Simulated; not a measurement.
# CaTiO3, HSE06: a self-consistent calculation at fixed positions

Program: an electronic-structure code (development build), plane waves with its own PAW datasets. The cell is strained, with displaced atoms. It was generated, and needn't be a real material.

## Input

Lengths are in Å, energies in eV and positions fractional. Keys for the starting density, mixing and convergence are left out.

```yaml
crystal:
  lattice:
    - [2.608914, 2.638325, 0.000188]
    - [2.607624, -2.637051, -0.000559]
    - [0.000264, -0.000526, -3.721771]
  atoms:
    - { symbol: Ca, position: [0.467109, 0.490184, 0.05101] }
    - { symbol: Ti, position: [0.012584, 0.982276, 0.532192], spin: 1.0 }
    - { symbol: O, position: [0.035444, 0.988497, 0.043284] }
    - { symbol: O, position: [0.487446, 0.016895, 0.493685] }
    - { symbol: O, position: [0.016843, 0.504145, 0.509541] }
kpoints:
  mp_grid: { grid: [3, 3, 3], shift: [0, 0, 0] }
magnetization:
  spin_polarized: true
scf:
  occupations: { method: fermi_dirac, width: 0.1277 }
hamiltonian:
  pseudopotentials: { kind: paw }
  xc: hse06
basis:
  ecutwfc: 420
```

## Result

The hybrid ran on the mesh above. Its free energy and density were then corrected to a 5×5×5 mesh, by adding the change that a PBE run showed between the two meshes.

- Free energy: -6025.9790 eV per cell, -1205.1958 eV per atom (its zero depends on the PAW datasets)
- Valence electrons: 40
- k-points at the start of the run: 14
- Spin: collinear, with every site's spin moment under 0.01 μB

Electrons near each atom are the smooth valence density's integral over a sphere (radii in Å: Ca 1.40, Ti 1.40, O 0.95). The spheres may overlap, only waves up to 11 Å⁻¹ are summed, and the values aren't ionic charges.

| Atom | Electrons |
|---|---|
| Ca 1 | 8.51 |
| Ti 2 | 13.19 |
| O 3 | 5.90 |
| O 4 | 5.90 |
| O 5 | 5.90 |

Long-wave Fourier components of the smooth valence density, as its integral over the cell times exp(-iG·r), in electrons:

| h k l | d, Å | Re | Im |
|---|---|---|---|
| 0 0 1 | 3.722 | -7.13 | -1.70 |
| 1 0 0 | 3.710 | 6.76 | -4.10 |
| 0 1 0 | 3.708 | 6.71 | 0.48 |
| 1 -1 0 | 2.638 | 6.97 | -2.16 |
| 1 0 -1 | 2.628 | -6.49 | -2.75 |
| 1 0 1 | 2.627 | -7.39 | 1.55 |
| 0 1 1 | 2.627 | -7.09 | 0.94 |
| 0 1 -1 | 2.627 | -6.73 | -1.70 |
| 1 1 0 | 2.608 | 6.97 | 1.57 |
| 1 -1 -1 | 2.152 | 8.51 | 2.09 |
| 1 -1 1 | 2.152 | 8.65 | -0.22 |
| 1 1 1 | 2.136 | 8.59 | -1.32 |
| 1 1 -1 | 2.136 | 8.31 | 0.92 |
| 0 0 2 | 1.861 | 14.4 | -5.14 |

This state isn't known to be the ground state. A hybrid can settle in a wrong state on a partly filled d or f shell, so these values are doubtful.
